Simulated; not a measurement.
# RhMn3N, PBE: a self-consistent calculation at fixed positions

Program: an electronic-structure code (development build), plane waves with its own PAW datasets. The cell is a known structure type with other elements put in, at an estimated volume. It was generated, and needn't be a real material.

## Input

Lengths are in Å, energies in eV and positions fractional. Keys for the starting density, mixing and convergence are left out.

```yaml
crystal:
  lattice:
    - [3.963715, 0.0, 0.0]
    - [0.0, 3.963715, 0.0]
    - [0.0, 0.0, 3.963715]
  atoms:
    - { symbol: Rh, position: [0.0, 0.0, 0.0] }
    - { symbol: Mn, position: [0.0, 0.5, 0.5] }
    - { symbol: Mn, position: [0.5, 0.0, 0.5] }
    - { symbol: Mn, position: [0.5, 0.5, 0.0] }
    - { symbol: "N", position: [0.5, 0.5, 0.5] }
kpoints:
  mp_grid: { grid: [5, 5, 5], shift: [0.0, 0.0, 0.0] }
magnetization:
  spin_polarized: false
scf:
  occupations: { method: fermi_dirac }
  lower_state_search: "off"
hamiltonian:
  pseudopotentials: { kind: paw }
  xc: pbe
basis:
  ecutwfc: 420
```

## Result

- Free energy: -18483.0893 eV per cell, -3696.6179 eV per atom (its zero depends on the PAW datasets)
- Energy extrapolated to zero smearing: -18482.9432 eV per cell
- Valence electrons: 67
- k-points at the start of the run: 10
- Spin: not polarised

Electrons near each atom are the smooth valence density's integral over a sphere (radii in Å: Rh 1.40, Mn 1.40, N 1.02). The spheres may overlap, only waves up to 11 Å⁻¹ are summed, and the values aren't ionic charges.

| Atom | Electrons |
|---|---|
| Rh 1 | 16.10 |
| Mn 2 | 14.78 |
| Mn 3 | 14.78 |
| Mn 4 | 14.78 |
| N 5 | 5.07 |

Long-wave Fourier components of the smooth valence density, as its integral over the cell times exp(-iG·r), in electrons:

| h k l | d, Å | Re | Im |
|---|---|---|---|
| 0 0 1 | 3.964 | -2.94 | 0.00 |
| 0 1 0 | 3.964 | -2.94 | 0.00 |
| 1 0 0 | 3.964 | -2.94 | 0.00 |
| 0 1 1 | 2.803 | 3.21 | 0.00 |
| 0 1 -1 | 2.803 | 3.21 | 0.00 |
| 1 0 1 | 2.803 | 3.21 | 0.00 |
| 1 0 -1 | 2.803 | 3.21 | 0.00 |
| 1 1 0 | 2.803 | 3.21 | 0.00 |
| 1 -1 0 | 2.803 | 3.21 | 0.00 |
| 1 1 1 | 2.288 | 30.8 | 0.00 |
| 1 1 -1 | 2.288 | 30.8 | 0.00 |
| 1 -1 1 | 2.288 | 30.8 | 0.00 |
| 1 -1 -1 | 2.288 | 30.8 | 0.00 |
| 0 0 2 | 1.982 | 30.7 | 0.00 |

This state isn't known to be the ground state.
